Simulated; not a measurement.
# W4Hf2, LDA: a self-consistent calculation at fixed positions

Program: an electronic-structure code (development build), plane waves with its own PAW datasets. The cell matches entry 1538107 of the Crystallography Open Database, at 1.043 times its volume per atom.

## Input

Lengths are in Å, energies in eV and positions fractional. Keys for the starting density, mixing and convergence are left out.

```yaml
crystal:
  lattice:
    - [0.0, 3.85344502, 3.85344502]
    - [3.85344502, 0.0, 3.85344502]
    - [3.85344502, 3.85344502, 0.0]
  atoms:
    - { symbol: W, position: [0.625, 0.625, 0.625], spin: 1, spin_axis: [0.32352, 0.48103, -0.81483] }
    - { symbol: W, position: [0.125, 0.625, 0.625], spin: 1, spin_axis: [-0.94492, 0.23032, 0.23256] }
    - { symbol: W, position: [0.625, 0.625, 0.125], spin: 1, spin_axis: [0.22028, 0.20012, 0.95469] }
    - { symbol: W, position: [0.625, 0.125, 0.625], spin: 1, spin_axis: [0.40775, 0.62293, -0.6676] }
    - { symbol: Hf, position: [0.0, 0.0, 0.0] }
    - { symbol: Hf, position: [0.25, 0.25, 0.25] }
kpoints:
  mp_grid: { grid: [4, 4, 4], shift: [0.0, 0.0, 0.0] }
magnetization:
  noncollinear: true
  spin_orbit: false
scf:
  occupations: { method: fermi_dirac }
hamiltonian:
  pseudopotentials: { kind: paw }
  xc: lda
basis:
  ecutwfc: 420
```

## Result

- Free energy: -71473.5657 eV per cell, -11912.2609 eV per atom (its zero depends on the PAW datasets)
- Energy extrapolated to zero smearing: -71473.5391 eV per cell
- Valence electrons: 108
- k-points at the start of the run: 36
- Spin: spinor wavefunctions, with every site's spin moment under 0.01 μB

Electrons near each atom are the smooth valence density's integral over a sphere (radii in Å: W 1.40, Hf 1.40). The spheres may overlap, only waves up to 11 Å⁻¹ are summed, and the values aren't ionic charges.

| Atom | Electrons |
|---|---|
| W 1 | 12.58 |
| W 2 | 12.58 |
| W 3 | 12.58 |
| W 4 | 12.58 |
| Hf 5 | 23.88 |
| Hf 6 | 23.88 |

Long-wave Fourier components of the smooth valence density, as its integral over the cell times exp(-iG·r), in electrons:

| h k l | d, Å | Re | Im |
|---|---|---|---|
| 0 0 1 | 4.450 | 6.70 | -6.70 |
| 0 1 0 | 4.450 | 6.70 | -6.70 |
| 1 0 0 | 4.450 | 6.70 | -6.70 |
| 1 1 1 | 4.450 | 6.70 | 6.70 |
| 0 1 -1 | 2.725 | 32.4 | 0.00 |
| 1 0 -1 | 2.725 | 32.4 | 0.00 |
| 1 1 2 | 2.725 | 32.4 | 0.00 |
| 1 2 1 | 2.725 | 32.4 | 0.00 |
| 1 -1 0 | 2.725 | 32.4 | 0.00 |
| 2 1 1 | 2.725 | 32.4 | 0.00 |
| 0 1 2 | 2.324 | 21.4 | 21.4 |
| 0 2 1 | 2.324 | 21.4 | 21.4 |
| 1 0 2 | 2.324 | 21.4 | 21.4 |
| 1 1 -1 | 2.324 | 21.4 | -21.4 |

This state isn't known to be the ground state.
